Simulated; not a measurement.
# Na2As4Te2K4, r2SCAN: a self-consistent calculation at fixed positions

Program: an electronic-structure code (development build), plane waves with its own PAW datasets. The cell is a known structure type with other elements put in, then strained and with its atoms displaced. It was generated, and needn't be a real material.

## Input

Lengths are in Å, energies in eV and positions fractional. Keys for the starting density, mixing and convergence are left out.

```yaml
crystal:
  lattice:
    - [0.016184, 0.029495, 6.968209]
    - [6.786359, 0.125315, 0.016155]
    - [3.526562, 7.829696, -3.442788]
  atoms:
    - { symbol: Na, position: [0.225798, 0.0039, 0.999642] }
    - { symbol: Na, position: [0.74981, 0.006819, 0.991304] }
    - { symbol: As, position: [0.614314, 0.599028, 0.186848] }
    - { symbol: As, position: [0.403045, 0.38739, 0.804853] }
    - { symbol: As, position: [0.903074, 0.801633, 0.79067] }
    - { symbol: As, position: [0.127956, 0.175722, 0.216898] }
    - { symbol: Te, position: [0.745878, 0.491265, 0.989883] }
    - { symbol: Te, position: [0.23747, 0.499863, 0.996263] }
    - { symbol: K, position: [0.821514, 0.430533, 0.643479] }
    - { symbol: K, position: [0.189949, 0.581409, 0.330182] }
    - { symbol: K, position: [0.672777, 0.033486, 0.372728] }
    - { symbol: K, position: [0.332175, 0.921398, 0.644977] }
kpoints:
  mp_grid: { grid: [3, 3, 3], shift: [0.5, 0.5, 0.0] }
magnetization:
  spin_polarized: false
scf:
  occupations: { method: cold, width: 0.1994 }
  lower_state_search: "off"
hamiltonian:
  pseudopotentials: { kind: paw }
  xc: r2scan
basis:
  ecutwfc: 500
```

## Result

- Free energy: -42597.6416 eV per cell, -3549.8035 eV per atom (its zero depends on the PAW datasets)
- Energy extrapolated to zero smearing: -42597.6298 eV per cell
- Valence electrons: 146
- k-points at the start of the run: 14
- Spin: not polarised

Electrons near each atom are the smooth valence density's integral over a sphere (radii in Å: Na 1.40, As 1.40, Te 1.40, K 1.40). The spheres may overlap, only waves up to 11 Å⁻¹ are summed, and the values aren't ionic charges.

| Atom | Electrons |
|---|---|
| Na 1 | 8.28 |
| Na 2 | 8.28 |
| As 3 | 14.00 |
| As 4 | 14.02 |
| As 5 | 14.06 |
| As 6 | 14.00 |
| Te 7 | 14.11 |
| Te 8 | 14.13 |
| K 9 | 7.84 |
| K 10 | 7.84 |
| K 11 | 7.83 |
| K 12 | 7.84 |

Long-wave Fourier components of the smooth valence density, as its integral over the cell times exp(-iG·r), in electrons:

| h k l | d, Å | Re | Im |
|---|---|---|---|
| 0 0 1 | 7.778 | 43.3 | 1.67 |
| 1 0 0 | 6.379 | -0.05 | -0.86 |
| 1 0 -1 | 6.339 | 4.38 | -0.77 |
| 0 1 1 | 6.303 | -25.5 | -3.11 |
| 0 1 0 | 6.136 | -21.5 | 0.98 |
| 1 1 0 | 4.871 | -1.57 | -0.14 |
| 1 -1 -1 | 4.849 | 1.45 | 0.03 |
| 0 1 2 | 4.194 | -0.73 | -0.54 |
| 1 1 1 | 4.189 | -21.7 | 1.94 |
| 1 0 1 | 4.176 | -3.28 | -0.27 |
| 1 -1 -2 | 4.153 | -21.5 | 3.63 |
| 1 0 -2 | 4.143 | -2.60 | 3.68 |
| 1 -1 0 | 4.078 | 25.6 | -4.40 |
| 1 1 -1 | 4.070 | 26.7 | -0.79 |

This state isn't known to be the ground state.
